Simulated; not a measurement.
# I2Li2O4H8, PBE: a self-consistent calculation at fixed positions

Program: an electronic-structure code (development build), plane waves with its own PAW datasets. The cell is strained, with displaced atoms. It was generated, and needn't be a real material.

## Input

Lengths are in Å, energies in eV and positions fractional. Keys for the starting density, mixing and convergence are left out.

```yaml
crystal:
  lattice:
    - [5.499087, -0.004441, 0.010964]
    - [2.688133, 6.254392, 0.030737]
    - [1.143111, 3.09231, 6.339742]
  atoms:
    - { symbol: I, position: [0.249336, 0.135386, 0.235679] }
    - { symbol: I, position: [0.75215, 0.866253, 0.77482] }
    - { symbol: Li, position: [0.291682, 0.411056, 0.468322] }
    - { symbol: Li, position: [0.705531, 0.605911, 0.521262] }
    - { symbol: O, position: [0.990939, 0.71427, 0.312298] }
    - { symbol: O, position: [0.03156, 0.283868, 0.678769] }
    - { symbol: O, position: [0.606476, 0.48666, 0.310341] }
    - { symbol: O, position: [0.405789, 0.518312, 0.697559] }
    - { symbol: H, position: [0.970867, 0.707186, 0.175876] }
    - { symbol: H, position: [0.025571, 0.263525, 0.857989] }
    - { symbol: H, position: [0.073532, 0.810773, 0.285015] }
    - { symbol: H, position: [0.933742, 0.189361, 0.694746] }
    - { symbol: H, position: [0.557684, 0.647916, 0.156805] }
    - { symbol: H, position: [0.451969, 0.355719, 0.83609] }
    - { symbol: H, position: [0.741708, 0.368914, 0.265785] }
    - { symbol: H, position: [0.25637, 0.654871, 0.716088] }
kpoints:
  mp_grid: { grid: [4, 3, 3], shift: [0.5, 0.0, 0.0] }
magnetization:
  spin_polarized: false
scf:
  occupations: { method: cold, width: 0.0328 }
  lower_state_search: "off"
hamiltonian:
  pseudopotentials: { kind: paw }
  xc: pbe
basis:
  ecutwfc: 420
```

## Result

- Free energy: -17837.9637 eV per cell, -1114.8727 eV per atom (its zero depends on the PAW datasets)
- Energy extrapolated to zero smearing: -17837.9637 eV per cell
- Valence electrons: 72
- k-points at the start of the run: 18
- Spin: not polarised

Electrons near each atom are the smooth valence density's integral over a sphere (radii in Å: I 1.40, Li 1.40, O 0.95, H 0.66). The spheres may overlap, only waves up to 11 Å⁻¹ are summed, and the values aren't ionic charges.

| Atom | Electrons |
|---|---|
| I 1 | 15.12 |
| I 2 | 15.12 |
| Li 3 | 3.09 |
| Li 4 | 2.95 |
| O 5 | 6.07 |
| O 6 | 5.85 |
| O 7 | 5.88 |
| O 8 | 5.90 |
| H 9 | 0.90 |
| H 10 | 0.60 |
| H 11 | 1.33 |
| H 12 | 1.10 |
| H 13 | 0.75 |
| H 14 | 0.84 |
| H 15 | 0.98 |
| H 16 | 0.92 |

Long-wave Fourier components of the smooth valence density, as its integral over the cell times exp(-iG·r), in electrons:

| h k l | d, Å | Re | Im |
|---|---|---|---|
| 0 0 1 | 6.325 | -8.87 | -0.39 |
| 0 1 0 | 5.611 | 0.10 | 0.33 |
| 0 1 1 | 5.605 | -0.09 | 1.00 |
| 1 0 0 | 5.052 | 2.32 | -0.42 |
| 1 1 0 | 4.705 | -14.0 | -0.16 |
| 1 1 1 | 4.617 | -16.0 | 1.14 |
| 1 0 -1 | 4.000 | 16.8 | 1.38 |
| 1 0 1 | 3.897 | -17.4 | 0.47 |
| 0 1 -1 | 3.499 | 16.7 | 0.22 |
| 0 1 2 | 3.494 | -16.8 | 0.26 |
| 1 2 1 | 3.306 | 2.65 | -0.38 |
| 1 1 -1 | 3.272 | 7.45 | 0.55 |
| 1 -1 -1 | 3.243 | 27.8 | -0.53 |
| 1 -1 0 | 3.216 | 25.4 | 0.00 |

This state isn't known to be the ground state.
